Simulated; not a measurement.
# P2ZrH2O6, PBE: a self-consistent calculation at fixed positions

Program: an electronic-structure code (development build), plane waves with its own PAW datasets. The cell is strained, with displaced atoms. It was generated, and needn't be a real material.

## Input

Lengths are in Å, energies in eV and positions fractional. Keys for the starting density, mixing and convergence are left out.

```yaml
crystal:
  lattice:
    - [5.398127, -0.045056, -0.051201]
    - [-2.738083, 4.875632, 0.089526]
    - [-0.052722, 0.076008, 5.775869]
  atoms:
    - { symbol: P, position: [0.322185, 0.661369, 0.290402] }
    - { symbol: P, position: [0.665708, 0.328115, 0.704068] }
    - { symbol: Zr, position: [0.006925, 0.012974, 0.004764] }
    - { symbol: H, position: [0.326625, 0.676447, 0.552356] }
    - { symbol: H, position: [0.669783, 0.323095, 0.44947] }
    - { symbol: O, position: [0.167817, 0.816409, 0.210473] }
    - { symbol: O, position: [0.179803, 0.370325, 0.223221] }
    - { symbol: O, position: [0.653976, 0.825365, 0.229657] }
    - { symbol: O, position: [0.830328, 0.195716, 0.795608] }
    - { symbol: O, position: [0.846379, 0.645956, 0.801126] }
    - { symbol: O, position: [0.350545, 0.174142, 0.790975] }
kpoints:
  mp_grid: { grid: [4, 4, 3], shift: [0.5, 0.5, 0.5] }
magnetization:
  spin_polarized: false
scf:
  occupations: { method: fermi_dirac }
  lower_state_search: "off"
hamiltonian:
  pseudopotentials: { kind: paw }
  xc: pbe
basis:
  ecutwfc: 420
```

## Result

- Free energy: -9139.2427 eV per cell, -830.8402 eV per atom (its zero depends on the PAW datasets)
- Energy extrapolated to zero smearing: -9139.2427 eV per cell
- Valence electrons: 60
- k-points at the start of the run: 24
- Spin: not polarised

Electrons near each atom are the smooth valence density's integral over a sphere (radii in Å: P 1.39, Zr 1.40, H 0.66, O 0.95). The spheres may overlap, only waves up to 11 Å⁻¹ are summed, and the values aren't ionic charges.

| Atom | Electrons |
|---|---|
| P 1 | 8.63 |
| P 2 | 8.11 |
| Zr 3 | 10.18 |
| H 4 | 0.69 |
| H 5 | 0.70 |
| O 6 | 5.94 |
| O 7 | 5.96 |
| O 8 | 5.85 |
| O 9 | 5.97 |
| O 10 | 5.77 |
| O 11 | 5.90 |

Long-wave Fourier components of the smooth valence density, as its integral over the cell times exp(-iG·r), in electrons:

| h k l | d, Å | Re | Im |
|---|---|---|---|
| 0 0 1 | 5.774 | 13.5 | -0.69 |
| 0 1 0 | 4.851 | 6.64 | -0.45 |
| 1 -1 0 | 4.749 | 6.12 | -0.19 |
| 1 0 0 | 4.685 | 9.23 | -0.78 |
| 0 1 1 | 3.763 | 22.4 | -0.64 |
| 1 -1 -1 | 3.721 | -5.19 | 0.09 |
| 0 1 -1 | 3.667 | -5.08 | -0.65 |
| 1 0 -1 | 3.644 | 21.6 | -0.26 |
| 1 0 1 | 3.632 | -2.46 | 0.10 |
| 1 -1 1 | 3.617 | 21.7 | -1.96 |
| 0 0 2 | 2.887 | -18.9 | 2.09 |
| 1 -2 0 | 2.794 | 1.41 | -0.45 |
| 1 1 0 | 2.755 | 0.64 | 0.52 |
| 2 -1 0 | 2.699 | 0.27 | -0.98 |

This state isn't known to be the ground state.
